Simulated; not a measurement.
# Ti2Sb, PBEsol: a self-consistent calculation at fixed positions

Program: an electronic-structure code (development build), plane waves with its own PAW datasets. The cell is a crystal's, with a point defect. It was generated, and needn't be a real material.

## Input

Lengths are in Å, energies in eV and positions fractional. Keys for the starting density, mixing and convergence are left out.

```yaml
crystal:
  lattice:
    - [2.072789, 3.588266, 3.7e-05]
    - [-2.071951, 3.587782, 0.000504]
    - [-0.00071, 0.000475, 6.309534]
  atoms:
    - { symbol: Ti, position: [0.379753, 0.295268, 0.27549] }
    - { symbol: Ti, position: [0.7045, 0.622093, 0.729643] }
    - { symbol: Sb, position: [0.004497, 0.993732, 0.014763] }
kpoints:
  mp_grid: { grid: [5, 5, 3], shift: [0.0, 0.0, 0.0] }
magnetization:
  spin_polarized: false
scf:
  occupations: { method: fermi_dirac, width: 0.0186 }
  lower_state_search: "off"
hamiltonian:
  pseudopotentials: { kind: paw }
  xc: pbesol
basis:
  ecutwfc: 420
```

## Result

- Free energy: -11353.2923 eV per cell, -3784.4308 eV per atom (its zero depends on the PAW datasets)
- Energy extrapolated to zero smearing: -11353.2881 eV per cell
- Valence electrons: 39
- k-points at the start of the run: 38
- Spin: not polarised

Electrons near each atom are the smooth valence density's integral over a sphere (radii in Å: Ti 1.40, Sb 1.40). The spheres may overlap, only waves up to 11 Å⁻¹ are summed, and the values aren't ionic charges.

| Atom | Electrons |
|---|---|
| Ti 1 | 10.42 |
| Ti 2 | 10.36 |
| Sb 3 | 13.20 |

Long-wave Fourier components of the smooth valence density, as its integral over the cell times exp(-iG·r), in electrons:

| h k l | d, Å | Re | Im |
|---|---|---|---|
| 0 0 1 | 6.309 | 9.97 | -1.17 |
| 1 0 0 | 3.590 | 1.94 | 1.95 |
| 0 1 0 | 3.589 | 2.02 | -1.80 |
| 1 1 0 | 3.588 | 2.71 | 0.17 |
| 0 0 2 | 3.155 | -5.18 | -1.26 |
| 1 0 -1 | 3.120 | 22.2 | -2.74 |
| 0 1 1 | 3.120 | -1.93 | -3.27 |
| 1 0 1 | 3.120 | -1.81 | 2.07 |
| 1 1 1 | 3.119 | 23.0 | -1.03 |
| 0 1 -1 | 3.119 | 22.1 | 4.88 |
| 1 1 -1 | 3.119 | -2.92 | 0.82 |
| 1 0 -2 | 2.370 | 10.0 | 0.33 |
| 0 1 2 | 2.370 | 15.4 | 0.89 |
| 1 0 2 | 2.369 | 15.2 | -4.01 |

This state isn't known to be the ground state.
